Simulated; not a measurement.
# Sc2O4Co2, r2SCAN +U: a self-consistent calculation at fixed positions

Program: an electronic-structure code (development build), plane waves with its own PAW datasets. The cell is a known structure type with other elements put in, at an estimated volume. It was generated, and needn't be a real material.

## Input

Lengths are in Å, energies in eV and positions fractional. Keys for the starting density, mixing and convergence are left out.

```yaml
crystal:
  lattice:
    - [0.0, 5.45417436, 0.0]
    - [3.1489738, 0.0, 0.0]
    - [-1.5744869, 0.90902575, 5.57847867]
  atoms:
    - { symbol: Sc, position: [0.25, 0.25, 0.5] }
    - { symbol: Sc, position: [0.75, 0.75, 0.5] }
    - { symbol: O, position: [0.4474, 0.6578, 0.3156] }
    - { symbol: O, position: [0.9474, 0.1578, 0.3156] }
    - { symbol: O, position: [0.0526, 0.8422, 0.6844] }
    - { symbol: O, position: [0.5526, 0.3422, 0.6844] }
    - { symbol: Co, position: [0.0, 0.0, 0.0] }
    - { symbol: Co, position: [0.5, 0.5, 0.0] }
kpoints:
  mp_grid: { grid: [4, 6, 3], shift: [0.0, 0.5, 0.5] }
magnetization:
  spin_polarized: true
scf:
  occupations: { method: fermi_dirac }
hamiltonian:
  pseudopotentials: { kind: paw }
  xc: r2scan
  hubbard:
    projectors: all-electron-ortho-atomic
    sites: [{ species: Co, l: d, u_eff: 5.39 }]
basis:
  ecutwfc: 500
```

## Result

- Free energy: -16824.9914 eV per cell, -2103.1239 eV per atom (its zero depends on the PAW datasets)
- Energy extrapolated to zero smearing: -16824.9913 eV per cell
- Valence electrons: 80
- k-points at the start of the run: 36 (the crystal's symmetry wasn't imposed)
- Spin: collinear
- Total spin moment of the cell: about 0.0 μB

Electrons near each atom are the smooth valence density's integral over a sphere (radii in Å: Sc 1.40, O 0.95, Co 1.39). The spheres may overlap, only waves up to 11 Å⁻¹ are summed, and the values aren't ionic charges. The spin moments are the program's own, from other spheres that don't overlap.

| Atom | Electrons | Spin moment, μB |
|---|---|---|
| Sc 1 | 10.16 | 0.00 |
| Sc 2 | 10.16 | 0.00 |
| O 3 | 5.88 | 0.01 |
| O 4 | 5.88 | -0.01 |
| O 5 | 5.88 | -0.01 |
| O 6 | 5.88 | 0.01 |
| Co 7 | 17.27 | -1.76 |
| Co 8 | 17.27 | 1.76 |

Long-wave Fourier components of the smooth valence density, as its integral over the cell times exp(-iG·r), in electrons:

| h k l | d, Å | Re | Im |
|---|---|---|---|
| 0 0 1 | 5.579 | 3.85 | 0.00 |
| 0 0 2 | 2.789 | 24.7 | 0.00 |
| 1 1 0 | 2.692 | 25.5 | 0.00 |
| 1 -1 1 | 2.692 | 25.5 | 0.00 |
| 2 0 0 | 2.692 | 25.5 | 0.00 |
| 1 1 -1 | 2.593 | 38.1 | 0.00 |
| 1 -1 0 | 2.593 | 38.1 | 0.00 |
| 2 0 1 | 2.593 | 38.1 | 0.00 |
| 1 1 1 | 2.285 | 18.2 | 0.00 |
| 1 -1 2 | 2.285 | 18.2 | 0.00 |
| 2 0 -1 | 2.285 | 18.2 | 0.00 |
| 1 1 -2 | 2.114 | -1.67 | 0.00 |
| 1 -1 -1 | 2.114 | -1.66 | 0.00 |
| 2 0 2 | 2.114 | -1.67 | 0.00 |

This state isn't known to be the ground state.
